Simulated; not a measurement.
# F6CrN2K, r2SCAN: a self-consistent calculation at fixed positions

Program: an electronic-structure code (development build), plane waves with its own PAW datasets. The cell is a known structure type with other elements put in, at an estimated volume. It was generated, and needn't be a real material.

## Input

Lengths are in Å, energies in eV and positions fractional. Keys for the starting density, mixing and convergence are left out.

```yaml
crystal:
  lattice:
    - [0.0, 3.83666226, 3.83666226]
    - [3.83666226, 0.0, 3.83666226]
    - [3.83666226, 3.83666226, 0.0]
  atoms:
    - { symbol: F, position: [0.7807, 0.2193, 0.2193] }
    - { symbol: F, position: [0.2193, 0.7807, 0.2193] }
    - { symbol: F, position: [0.2193, 0.7807, 0.7807] }
    - { symbol: F, position: [0.7807, 0.2193, 0.7807] }
    - { symbol: F, position: [0.2193, 0.2193, 0.7807] }
    - { symbol: F, position: [0.7807, 0.7807, 0.2193] }
    - { symbol: Cr, position: [0.0, 0.0, 0.0] }
    - { symbol: "N", position: [0.25, 0.25, 0.25] }
    - { symbol: "N", position: [0.75, 0.75, 0.75] }
    - { symbol: K, position: [0.5, 0.5, 0.5] }
kpoints:
  mp_grid: { grid: [4, 4, 4], shift: [0.0, 0.0, 0.0] }
magnetization:
  spin_polarized: false
scf:
  occupations: { method: fermi_dirac }
  lower_state_search: "off"
hamiltonian:
  pseudopotentials: { kind: paw }
  xc: r2scan
basis:
  ecutwfc: 500
```

## Result

- Free energy: -10537.7505 eV per cell, -1053.7751 eV per atom (its zero depends on the PAW datasets)
- Energy extrapolated to zero smearing: -10537.5039 eV per cell
- Valence electrons: 75
- k-points at the start of the run: 8
- Spin: not polarised

Electrons near each atom are the smooth valence density's integral over a sphere (radii in Å: F 0.96, Cr 1.40, N 1.02, K 1.40). The spheres may overlap, only waves up to 11 Å⁻¹ are summed, and the values aren't ionic charges.

| Atom | Electrons |
|---|---|
| F 1 | 6.80 |
| F 2 | 6.80 |
| F 3 | 6.80 |
| F 4 | 6.80 |
| F 5 | 6.80 |
| F 6 | 6.80 |
| Cr 7 | 18.17 |
| N 8 | 4.03 |
| N 9 | 4.03 |
| K 10 | 8.42 |

Long-wave Fourier components of the smooth valence density, as its integral over the cell times exp(-iG·r), in electrons:

| h k l | d, Å | Re | Im |
|---|---|---|---|
| 0 0 1 | 4.430 | 11.5 | 0.00 |
| 0 1 0 | 4.430 | 11.5 | 0.00 |
| 1 0 0 | 4.430 | 11.5 | 0.00 |
| 1 1 1 | 4.430 | 11.5 | 0.00 |
| 0 1 1 | 3.837 | 22.0 | 0.00 |
| 1 0 1 | 3.837 | 22.0 | 0.00 |
| 1 1 0 | 3.837 | 22.0 | 0.00 |
| 1 2 1 | 2.713 | 10.0 | 0.00 |
| 2 1 1 | 2.713 | 10.0 | 0.00 |
| 0 1 -1 | 2.713 | 10.0 | 0.00 |
| 1 0 -1 | 2.713 | 10.0 | 0.00 |
| 1 1 2 | 2.713 | 10.0 | 0.00 |
| 1 -1 0 | 2.713 | 10.0 | 0.00 |
| 0 1 2 | 2.314 | 2.19 | 0.00 |

This state isn't known to be the ground state.
